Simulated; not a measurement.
# Te4Au2Cl2, r2SCAN: a self-consistent calculation at fixed positions

Program: an electronic-structure code (development build), plane waves with its own PAW datasets. The cell is disordered. It was generated, and needn't be a real material.

## Input

Lengths are in Å, energies in eV and positions fractional. Keys for the starting density, mixing and convergence are left out.

```yaml
crystal:
  lattice:
    - [5.998049, -0.29656, 0.009374]
    - [-0.666492, 6.6403, -0.216163]
    - [-0.56399, -0.911848, 5.826943]
  atoms:
    - { symbol: Te, position: [0.986479, 0.756949, 0.915587] }
    - { symbol: Te, position: [0.448873, 0.069966, 0.916101] }
    - { symbol: Te, position: [0.595677, 0.955939, 0.406796] }
    - { symbol: Te, position: [0.478488, 0.485633, 0.704687] }
    - { symbol: Au, position: [0.695031, 0.49935, 0.229598] }
    - { symbol: Au, position: [0.96492, 0.214509, 0.821677] }
    - { symbol: Cl, position: [0.052776, 0.262595, 0.348075] }
    - { symbol: Cl, position: [0.103743, 0.798891, 0.446649] }
kpoints:
  mp_grid: { grid: [3, 3, 3], shift: [0.0, 0.0, 0.5] }
magnetization:
  spin_polarized: false
scf:
  occupations: { method: fermi_dirac }
  lower_state_search: "off"
hamiltonian:
  pseudopotentials: { kind: paw }
  xc: r2scan
basis:
  ecutwfc: 500
```

## Result

- Free energy: -56470.5367 eV per cell, -7058.8171 eV per atom (its zero depends on the PAW datasets)
- Energy extrapolated to zero smearing: -56470.4460 eV per cell
- Valence electrons: 116
- k-points at the start of the run: 14
- Spin: not polarised

Electrons near each atom are the smooth valence density's integral over a sphere (radii in Å: Te 1.40, Au 1.40, Cl 1.28). The spheres may overlap, only waves up to 11 Å⁻¹ are summed, and the values aren't ionic charges.

| Atom | Electrons |
|---|---|
| Te 1 | 13.81 |
| Te 2 | 13.85 |
| Te 3 | 13.80 |
| Te 4 | 13.82 |
| Au 5 | 17.56 |
| Au 6 | 17.56 |
| Cl 7 | 6.10 |
| Cl 8 | 6.11 |

Long-wave Fourier components of the smooth valence density, as its integral over the cell times exp(-iG·r), in electrons:

| h k l | d, Å | Re | Im |
|---|---|---|---|
| 0 1 0 | 6.481 | 0.79 | -6.39 |
| 1 0 0 | 5.899 | -3.11 | 16.4 |
| 0 0 1 | 5.794 | 8.63 | 10.8 |
| 0 1 -1 | 4.799 | -8.21 | -10.3 |
| 1 -1 0 | 4.778 | 1.88 | -9.72 |
| 1 0 -1 | 4.394 | -4.13 | -7.78 |
| 1 1 0 | 4.039 | 1.59 | -9.03 |
| 0 1 1 | 3.960 | 11.2 | 1.11 |
| 1 0 1 | 3.915 | 25.0 | 6.47 |
| 1 -1 1 | 3.776 | -11.1 | -11.2 |
| 1 1 -1 | 3.672 | 7.32 | -11.2 |
| 1 -1 -1 | 3.603 | 7.96 | -22.7 |
| 0 2 0 | 3.241 | 8.94 | -2.39 |
| 0 2 -1 | 3.091 | -20.9 | 0.13 |

This state isn't known to be the ground state.
